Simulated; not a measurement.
# Lu, PBE: a self-consistent calculation at fixed positions

Program: an electronic-structure code (development build), plane waves with its own PAW datasets. The system is an isolated atom, molecule or cluster in a periodic box.

## Input

Lengths are in Å, energies in eV and positions fractional. Keys for the starting density, mixing and convergence are left out.

```yaml
crystal:
  lattice:
    - [7.302154, 0.0, 0.0]
    - [0.0, 5.297953, 0.0]
    - [0.0, 0.0, 7.272621]
  atoms:
    - { symbol: Lu, position: [0.433777, 0.807293, 0.205065] }
kpoints:
  mp_grid: { grid: [1, 1, 1], shift: [0.0, 0.0, 0.0] }
magnetization:
  spin_polarized: false
scf:
  occupations: { method: fermi_dirac }
  lower_state_search: "off"
hamiltonian:
  pseudopotentials: { kind: paw }
  xc: pbe
basis:
  ecutwfc: 420
```

## Result

- Free energy: -14729.3876 eV per cell, -14729.3876 eV per atom (its zero depends on the PAW datasets)
- Energy extrapolated to zero smearing: -14729.2713 eV per cell
- Valence electrons: 25
- k-points at the start of the run: 1
- Spin: not polarised

Electrons near each atom are the smooth valence density's integral over a sphere (radii in Å: Lu 1.40). The spheres may overlap, only waves up to 11 Å⁻¹ are summed, and the values aren't ionic charges.

| Atom | Electrons |
|---|---|
| Lu 1 | 22.63 |

Long-wave Fourier components of the smooth valence density, as its integral over the cell times exp(-iG·r), in electrons:

| h k l | d, Å | Re | Im |
|---|---|---|---|
| 1 0 0 | 7.302 | -20.9 | -9.25 |
| 0 0 1 | 7.273 | 6.37 | -22.0 |
| 0 1 0 | 5.298 | 7.48 | 19.9 |
| 1 0 1 | 5.153 | -13.7 | 16.3 |
| 1 0 -1 | 5.153 | 2.84 | -21.1 |
| 1 1 0 | 4.288 | 1.12 | -19.9 |
| 1 -1 0 | 4.288 | -14.0 | 14.2 |
| 0 1 1 | 4.282 | 19.9 | -1.55 |
| 0 1 -1 | 4.282 | -16.0 | 11.9 |
| 1 1 1 | 3.694 | -17.8 | -6.26 |
| 1 1 -1 | 3.694 | 18.4 | -4.23 |
| 1 -1 1 | 3.694 | 9.25 | 16.4 |
| 1 -1 -1 | 3.694 | -16.6 | -8.94 |
| 2 0 0 | 3.651 | 12.8 | 14.1 |

This state isn't known to be the ground state.
